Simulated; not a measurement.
# Mg2Cr4O8, a composed functional: a self-consistent calculation at fixed positions

Program: an electronic-structure code (development build), plane waves with its own PAW datasets. The cell is strained, with displaced atoms. It was generated, and needn't be a real material.

## Input

Lengths are in Å, energies in eV and positions fractional. Keys for the starting density, mixing and convergence are left out.

```yaml
crystal:
  lattice:
    - [-0.155796, 4.167971, 4.29111]
    - [4.455361, -0.164515, 4.299829]
    - [4.297871, 4.019201, -0.007026]
  atoms:
    - { symbol: Mg, position: [0.129819, 0.121776, 0.120386] }
    - { symbol: Mg, position: [0.867714, 0.877758, 0.879293] }
    - { symbol: Cr, position: [0.497046, 0.502303, 0.504715] }
    - { symbol: Cr, position: [0.006592, 0.502515, 0.49478] }
    - { symbol: Cr, position: [0.489729, 0.5096, 0.006899] }
    - { symbol: Cr, position: [0.507094, 0.999259, 0.501151] }
    - { symbol: O, position: [0.258821, 0.26075, 0.259629] }
    - { symbol: O, position: [0.280702, 0.743926, 0.730296] }
    - { symbol: O, position: [0.255829, 0.255428, 0.714006] }
    - { symbol: O, position: [0.734523, 0.282712, 0.74484] }
    - { symbol: O, position: [0.712452, 0.254641, 0.260467] }
    - { symbol: O, position: [0.738365, 0.733855, 0.741147] }
    - { symbol: O, position: [0.265543, 0.710179, 0.258603] }
    - { symbol: O, position: [0.735227, 0.737103, 0.288301] }
kpoints:
  mp_grid: { grid: [4, 4, 4], shift: [0.0, 0.5, 0.0] }
magnetization:
  spin_polarized: false
scf:
  occupations: { method: fermi_dirac, width: 0.0294 }
  lower_state_search: "off"
hamiltonian:
  pseudopotentials: { kind: paw }
  xc: { exchange: r2scan, correlation: pbe }
basis:
  ecutwfc: 500
```

## Result

- Free energy: -21936.0897 eV per cell, -1566.8635 eV per atom (its zero depends on the PAW datasets)
- Energy extrapolated to zero smearing: -21936.0690 eV per cell
- Valence electrons: 124
- k-points at the start of the run: 32
- Spin: not polarised

Electrons near each atom are the smooth valence density's integral over a sphere (radii in Å: Mg 1.40, Cr 1.40, O 0.95). The spheres may overlap, only waves up to 11 Å⁻¹ are summed, and the values aren't ionic charges.

| Atom | Electrons |
|---|---|
| Mg 1 | 9.41 |
| Mg 2 | 9.42 |
| Cr 3 | 13.66 |
| Cr 4 | 13.63 |
| Cr 5 | 13.71 |
| Cr 6 | 13.66 |
| O 7 | 5.73 |
| O 8 | 5.72 |
| O 9 | 5.75 |
| O 10 | 5.71 |
| O 11 | 5.73 |
| O 12 | 5.75 |
| O 13 | 5.76 |
| O 14 | 5.75 |

Long-wave Fourier components of the smooth valence density, as its integral over the cell times exp(-iG·r), in electrons:

| h k l | d, Å | Re | Im |
|---|---|---|---|
| 0 1 0 | 5.096 | -15.8 | 1.02 |
| 1 0 0 | 5.082 | -16.9 | -0.91 |
| 0 0 1 | 4.855 | -15.7 | -0.43 |
| 1 1 1 | 4.843 | 16.8 | -0.89 |
| 0 1 1 | 4.446 | 0.66 | 0.68 |
| 1 1 0 | 4.299 | -0.40 | 0.86 |
| 1 0 1 | 4.168 | -0.23 | -0.02 |
| 1 -1 0 | 3.157 | 15.2 | 2.34 |
| 1 2 1 | 3.091 | -15.0 | -0.14 |
| 1 0 -1 | 3.090 | 15.2 | -0.17 |
| 0 1 -1 | 2.998 | 14.9 | -0.88 |
| 2 1 1 | 2.987 | -14.9 | -0.12 |
| 1 1 2 | 2.936 | -14.8 | -1.26 |
| 0 2 1 | 2.714 | -25.5 | -0.95 |

This state isn't known to be the ground state.
